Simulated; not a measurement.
# PtBr2, PBEsol with spin-orbit coupling: a self-consistent calculation at fixed positions

Program: an electronic-structure code (development build), plane waves with its own PAW datasets. The cell is a known structure type with other elements put in, then strained and with its atoms displaced. It was generated, and needn't be a real material.

## Input

Lengths are in Å, energies in eV and positions fractional. Keys for the starting density, mixing and convergence are left out.

```yaml
crystal:
  lattice:
    - [1.826365, 3.146824, -0.007961]
    - [-1.833666, 3.151039, -0.010261]
    - [0.006218, -2.116592, 6.027156]
  atoms:
    - { symbol: Pt, position: [0.997044, 0.977984, 0.992721] }
    - { symbol: Br, position: [0.244691, 0.248535, 0.765025] }
    - { symbol: Br, position: [0.718168, 0.723624, 0.255432] }
kpoints:
  mp_grid: { grid: [6, 6, 3], shift: [0.0, 0.0, 0.5] }
magnetization:
  noncollinear: true
  spin_orbit: true
scf:
  occupations: { method: fermi_dirac }
hamiltonian:
  pseudopotentials: { kind: paw_fr }
  xc: pbesol
basis:
  ecutwfc: 420
```

## Result

- Free energy: -17890.9695 eV per cell, -5963.6565 eV per atom (its zero depends on the PAW datasets)
- Energy extrapolated to zero smearing: -17890.9057 eV per cell
- Valence electrons: 32
- k-points at the start of the run: 56
- Spin: spinor wavefunctions, with every site's spin moment under 0.01 μB

Electrons near each atom are the smooth valence density's integral over a sphere (radii in Å: Pt 1.40, Br 1.40). The spheres may overlap, only waves up to 11 Å⁻¹ are summed, and the values aren't ionic charges.

| Atom | Electrons |
|---|---|
| Pt 1 | 16.99 |
| Br 2 | 6.21 |
| Br 3 | 6.09 |

Long-wave Fourier components of the smooth valence density, as its integral over the cell times exp(-iG·r), in electrons:

| h k l | d, Å | Re | Im |
|---|---|---|---|
| 0 0 1 | 6.021 | 16.0 | 0.67 |
| 0 1 0 | 3.118 | 10.6 | 1.51 |
| 1 0 0 | 3.113 | 10.7 | 0.16 |
| 1 1 -1 | 3.105 | 11.8 | 1.44 |
| 0 0 2 | 3.010 | 5.27 | 1.73 |
| 0 1 -1 | 2.993 | 5.27 | 0.16 |
| 1 0 -1 | 2.986 | 5.34 | -1.30 |
| 1 1 0 | 2.968 | 5.31 | 0.59 |
| 1 1 -2 | 2.590 | 13.0 | 1.87 |
| 0 1 1 | 2.588 | 13.1 | 1.82 |
| 1 0 1 | 2.587 | 13.3 | 0.82 |
| 0 1 -2 | 2.386 | 8.44 | 0.39 |
| 1 0 -2 | 2.381 | 8.40 | -0.62 |
| 1 1 1 | 2.367 | 7.52 | 1.59 |

This state isn't known to be the ground state.
